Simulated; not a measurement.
# Co4U2, PBE: a self-consistent calculation at fixed positions

Program: an electronic-structure code (development build), plane waves with its own PAW datasets. The cell matches entry 1525004 of the Crystallography Open Database, at 1.007 times its volume per atom.

## Input

Lengths are in Å, energies in eV and positions fractional. Keys for the starting density, mixing and convergence are left out.

```yaml
crystal:
  lattice:
    - [0.0, 3.496882, 3.496882]
    - [3.496882, 0.0, 3.496882]
    - [3.496882, 3.496882, 0.0]
  atoms:
    - { symbol: Co, position: [0.625, 0.625, 0.625] }
    - { symbol: Co, position: [0.125, 0.625, 0.625] }
    - { symbol: Co, position: [0.625, 0.625, 0.125] }
    - { symbol: Co, position: [0.625, 0.125, 0.625] }
    - { symbol: U, position: [0.0, 0.0, 0.0] }
    - { symbol: U, position: [0.25, 0.25, 0.25] }
kpoints:
  mp_grid: { grid: [5, 5, 5], shift: [0.0, 0.0, 0.0] }
magnetization:
  spin_polarized: false
scf:
  occupations: { method: fermi_dirac }
  lower_state_search: "off"
hamiltonian:
  pseudopotentials: { kind: paw }
  xc: pbe
basis:
  ecutwfc: 420
```

## Result

- Free energy: -48687.2010 eV per cell, -8114.5335 eV per atom (its zero depends on the PAW datasets)
- Energy extrapolated to zero smearing: -48687.0182 eV per cell
- Valence electrons: 96
- k-points at the start of the run: 10
- Spin: not polarised

Electrons near each atom are the smooth valence density's integral over a sphere (radii in Å: Co 1.39, U 1.40). The spheres may overlap, only waves up to 11 Å⁻¹ are summed, and the values aren't ionic charges.

| Atom | Electrons |
|---|---|
| Co 1 | 17.15 |
| Co 2 | 17.15 |
| Co 3 | 17.15 |
| Co 4 | 17.15 |
| U 5 | 11.08 |
| U 6 | 11.08 |

Long-wave Fourier components of the smooth valence density, as the integral over the cell of the density times exp(-iG·r), in electrons:

| h k l | d, Å | Re | Im |
|---|---|---|---|
| 0 0 1 | 4.038 | -12.1 | 12.1 |
| 0 1 0 | 4.038 | -12.1 | 12.1 |
| 1 0 0 | 4.038 | -12.1 | 12.1 |
| 1 1 1 | 4.038 | -12.1 | -12.1 |
| 0 1 -1 | 2.473 | 7.24 | 0.00 |
| 1 0 -1 | 2.473 | 7.24 | 0.00 |
| 1 1 2 | 2.473 | 7.24 | 0.00 |
| 1 2 1 | 2.473 | 7.24 | 0.00 |
| 1 -1 0 | 2.473 | 7.24 | 0.00 |
| 2 1 1 | 2.473 | 7.24 | 0.00 |
| 0 1 2 | 2.109 | 16.4 | 16.4 |
| 0 2 1 | 2.109 | 16.4 | 16.4 |
| 1 0 2 | 2.109 | 16.4 | 16.4 |
| 1 1 -1 | 2.109 | 16.4 | -16.4 |

This state isn't known to be the ground state. Spin polarisation was switched off, and a magnetic state may lie much lower.
